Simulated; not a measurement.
# Mn2, LDA: a self-consistent calculation at fixed positions

Program: an electronic-structure code (development build), plane waves with its own PAW datasets. The cell is a known structure type with other elements put in, at an estimated volume. It was generated, and needn't be a real material.

## Input

Lengths are in Å, energies in eV and positions fractional. Keys for the starting density, mixing and convergence are left out.

```yaml
crystal:
  lattice:
    - [2.58796879, 0.0, 0.0]
    - [0.0, 2.58796879, 0.0]
    - [0.0, 0.0, 3.65994057]
  atoms:
    - { symbol: Mn, position: [0.0, 0.0, 0.0], spin: 3.58, spin_axis: [-0.35043, -0.91113, 0.21688] }
    - { symbol: Mn, position: [0.5, 0.5, 0.5], spin: 3.58, spin_axis: [-0.98481, -0.14864, 0.08972] }
kpoints:
  mp_grid: { grid: [7, 7, 5], shift: [0.5, 0.5, 0.5] }
magnetization:
  noncollinear: true
  spin_orbit: false
scf:
  occupations: { method: methfessel_paxton, width: 0.1925 }
hamiltonian:
  pseudopotentials: { kind: paw }
  xc: lda
basis:
  ecutwfc: 420
```

## Result

The moments were held by a constraint that the input above leaves out: spin_locking {"lock_directions": true}.

- Free energy: -7681.9101 eV per cell, -3840.9551 eV per atom (its zero depends on the PAW datasets)
- Energy extrapolated to zero smearing: -7681.9111 eV per cell
- Valence electrons: 30
- k-points at the start of the run: 30
- Spin: spinor wavefunctions, with every site's spin moment under 0.01 μB

Electrons near each atom are the smooth valence density's integral over a sphere (radii in Å: Mn 1.40). The spheres may overlap, only waves up to 11 Å⁻¹ are summed, and the values aren't ionic charges.

| Atom | Electrons |
|---|---|
| Mn 1 | 14.82 |
| Mn 2 | 14.82 |

Long-wave Fourier components of the smooth valence density, as its integral over the cell times exp(-iG·r), in electrons:

| h k l | d, Å | Re | Im |
|---|---|---|---|
| 0 1 1 | 2.113 | 15.7 | 0.00 |
| 0 1 -1 | 2.113 | 15.7 | 0.00 |
| 1 0 1 | 2.113 | 15.7 | 0.00 |
| 1 0 -1 | 2.113 | 15.7 | 0.00 |
| 0 0 2 | 1.830 | 13.4 | 0.00 |
| 1 1 0 | 1.830 | 13.4 | 0.00 |
| 1 -1 0 | 1.830 | 13.4 | 0.00 |
| 1 1 2 | 1.294 | 7.97 | 0.00 |
| 1 1 -2 | 1.294 | 7.97 | 0.00 |
| 1 -1 2 | 1.294 | 7.97 | 0.00 |
| 1 -1 -2 | 1.294 | 7.97 | 0.00 |
| 0 2 0 | 1.294 | 7.98 | 0.00 |
| 2 0 0 | 1.294 | 7.98 | 0.00 |
| 0 1 3 | 1.103 | 5.43 | 0.00 |
